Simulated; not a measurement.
# Pt9B3Pr3, r2SCAN: a self-consistent calculation at fixed positions

Program: an electronic-structure code (development build), plane waves with its own PAW datasets. The cell is a slab in vacuum. It was generated, and needn't be a real material.

## Input

Lengths are in Å, energies in eV and positions fractional. Keys for the starting density, mixing and convergence are left out.

```yaml
crystal:
  lattice:
    - [5.566766, 0.0, 0.0]
    - [-0.31677, 4.867907, 0.0]
    - [0.0, 0.0, 24.03617665]
  atoms:
    - { symbol: Pt, position: [0.139536, 0.487162, 0.41199464] }
    - { symbol: Pt, position: [0.678406, 0.493533, 0.52679928] }
    - { symbol: Pt, position: [0.192445, 0.488093, 0.64350368] }
    - { symbol: Pt, position: [0.647203, 0.491159, 0.40810687] }
    - { symbol: Pt, position: [0.154351, 0.487878, 0.53312829] }
    - { symbol: Pt, position: [0.696129, 0.475183, 0.64636639] }
    - { symbol: B, position: [0.38048, 0.653836, 0.35630712] }
    - { symbol: B, position: [0.887238, 0.665683, 0.47364266] }
    - { symbol: B, position: [0.443753, 0.642858, 0.58726974] }
    - { symbol: Pr, position: [0.89919, 0.008888, 0.35363361] }
    - { symbol: Pr, position: [0.384933, 0.953724, 0.47696] }
    - { symbol: Pr, position: [0.901247, 0.974393, 0.59039012] }
    - { symbol: Pt, position: [0.398576, 0.11257, 0.35570422] }
    - { symbol: Pt, position: [0.895437, 0.084508, 0.46573086] }
    - { symbol: Pt, position: [0.432516, 0.065422, 0.58689134] }
kpoints:
  mp_grid: { grid: [3, 4, 1], shift: [0.5, 0.5, 0.0] }
magnetization:
  spin_polarized: false
scf:
  occupations: { method: fermi_dirac }
hamiltonian:
  pseudopotentials: { kind: paw }
  xc: r2scan
efield:
  axis: 3
  dipole_correction: true
basis:
  ecutwfc: 500
```

## Result

- Free energy: -134150.0653 eV per cell, -8943.3377 eV per atom (its zero depends on the PAW datasets)
- Energy extrapolated to zero smearing: -134149.5511 eV per cell
- Valence electrons: 210
- k-points at the start of the run: 6
- Spin: not polarised

Electrons near each atom are the smooth valence density's integral over a sphere (radii in Å: Pt 1.40, B 1.15, Pr 1.40). The spheres may overlap, only waves up to 11 Å⁻¹ are summed, and the values aren't ionic charges.

| Atom | Electrons |
|---|---|
| Pt 1 | 17.34 |
| Pt 2 | 17.52 |
| Pt 3 | 17.06 |
| Pt 4 | 17.30 |
| Pt 5 | 17.28 |
| Pt 6 | 17.01 |
| B 7 | 2.82 |
| B 8 | 3.49 |
| B 9 | 3.35 |
| Pr 10 | 10.51 |
| Pr 11 | 10.56 |
| Pr 12 | 10.50 |
| Pt 13 | 17.17 |
| Pt 14 | 17.41 |
| Pt 15 | 17.30 |

Long-wave Fourier components of the smooth valence density, as its integral over the cell times exp(-iG·r), in electrons:

| h k l | d, Å | Re | Im |
|---|---|---|---|
| 0 0 1 | 24.036 | -169 | 0.78 |
| 0 0 2 | 12.018 | 75.1 | -0.90 |
| 0 0 3 | 8.012 | 11.6 | 0.17 |
| 0 0 4 | 6.009 | -46.1 | 0.60 |
| 1 0 0 | 5.555 | -5.19 | -0.39 |
| 1 0 1 | 5.412 | 0.41 | -1.36 |
| 1 0 -1 | 5.412 | 3.43 | -0.93 |
| 1 0 2 | 5.042 | 5.38 | 7.85 |
| 1 0 -2 | 5.042 | 5.57 | 1.42 |
| 0 1 0 | 4.868 | -27.6 | -20.8 |
| 0 0 5 | 4.807 | 28.4 | 0.20 |
| 0 1 1 | 4.771 | 18.0 | -4.91 |
| 0 1 -1 | 4.771 | 26.1 | 35.8 |
| 1 0 3 | 4.565 | -7.05 | -16.5 |

This state isn't known to be the ground state.
